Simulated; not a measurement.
# O10Pb4Cr2, a composed functional: a self-consistent calculation at fixed positions

Program: an electronic-structure code (development build), plane waves with its own PAW datasets. The cell matches entry 1542231 of the Crystallography Open Database, at 1.027 times its volume per atom.

## Input

Lengths are in Å, energies in eV and positions fractional. Keys for the starting density, mixing and convergence are left out.

```yaml
crystal:
  lattice:
    - [7.06722651, 2.84780834, 0.0]
    - [7.06722651, -2.84780834, 0.0]
    - [3.06631942, 0.0, -6.47806898]
  atoms:
    - { symbol: O, position: [0.0894, 0.6152, 0.7757] }
    - { symbol: O, position: [0.3848, 0.9106, 0.2243] }
    - { symbol: O, position: [0.9106, 0.3848, 0.2243] }
    - { symbol: O, position: [0.6152, 0.0894, 0.7757] }
    - { symbol: Pb, position: [0.1438, 0.1438, 0.8854] }
    - { symbol: Pb, position: [0.8562, 0.8562, 0.1146] }
    - { symbol: Pb, position: [0.5203, 0.5203, 0.7308] }
    - { symbol: Pb, position: [0.4797, 0.4797, 0.2692] }
    - { symbol: Cr, position: [0.8298, 0.8298, 0.6615] }
    - { symbol: Cr, position: [0.1702, 0.1702, 0.3385] }
    - { symbol: O, position: [0.254, 0.746, 0.0] }
    - { symbol: O, position: [0.746, 0.254, 0.0] }
    - { symbol: O, position: [0.0911, 0.0911, 0.5934] }
    - { symbol: O, position: [0.9089, 0.9089, 0.4066] }
    - { symbol: O, position: [0.7039, 0.7039, 0.7013] }
    - { symbol: O, position: [0.2961, 0.2961, 0.2987] }
kpoints:
  mp_grid: { grid: [4, 4, 3], shift: [0.5, 0.5, 0.0] }
magnetization:
  spin_polarized: true
scf:
  occupations: { method: fermi_dirac, width: 0.0432 }
hamiltonian:
  pseudopotentials: { kind: paw }
  xc:
    exchange: { pbe: { weight: 1.0, kappa: 0.729, mu: 0.159 } }
    correlation: { pbe: 1.0 }
basis:
  ecutwfc: 420
```

## Result

- Free energy: -59538.7202 eV per cell, -3721.1700 eV per atom (its zero depends on the PAW datasets)
- Energy extrapolated to zero smearing: -59538.7202 eV per cell
- Valence electrons: 144
- k-points at the start of the run: 16
- Spin: collinear, with every site's spin moment under 0.01 μB

Electrons near each atom are the smooth valence density's integral over a sphere (radii in Å: O 0.95, Pb 1.40, Cr 1.40). The spheres may overlap, only waves up to 11 Å⁻¹ are summed, and the values aren't ionic charges.

| Atom | Electrons |
|---|---|
| O 1 | 5.62 |
| O 2 | 5.62 |
| O 3 | 5.62 |
| O 4 | 5.62 |
| Pb 5 | 11.83 |
| Pb 6 | 11.83 |
| Pb 7 | 11.86 |
| Pb 8 | 11.86 |
| Cr 9 | 16.35 |
| Cr 10 | 16.35 |
| O 11 | 5.62 |
| O 12 | 5.62 |
| O 13 | 5.63 |
| O 14 | 5.63 |
| O 15 | 5.63 |
| O 16 | 5.63 |

Long-wave Fourier components of the smooth valence density, as its integral over the cell times exp(-iG·r), in electrons:

| h k l | d, Å | Re | Im |
|---|---|---|---|
| 0 0 1 | 6.478 | 3.94 | 0.00 |
| 1 1 0 | 6.388 | 4.13 | 0.00 |
| 1 1 1 | 6.013 | 2.64 | 0.00 |
| 0 1 0 | 5.202 | 10.1 | 0.00 |
| 1 0 0 | 5.202 | 10.1 | 0.00 |
| 0 1 1 | 4.452 | -17.0 | 0.00 |
| 1 0 1 | 4.452 | -17.0 | 0.00 |
| 1 1 -1 | 3.807 | 16.2 | 0.00 |
| 0 1 -1 | 3.750 | 14.9 | 0.00 |
| 1 0 -1 | 3.750 | 14.9 | 0.00 |
| 1 1 2 | 3.570 | 25.3 | 0.00 |
| 1 2 1 | 3.563 | 9.47 | 0.00 |
| 2 1 1 | 3.563 | 9.47 | 0.00 |
| 2 2 1 | 3.525 | 27.1 | 0.00 |

This state isn't known to be the ground state.
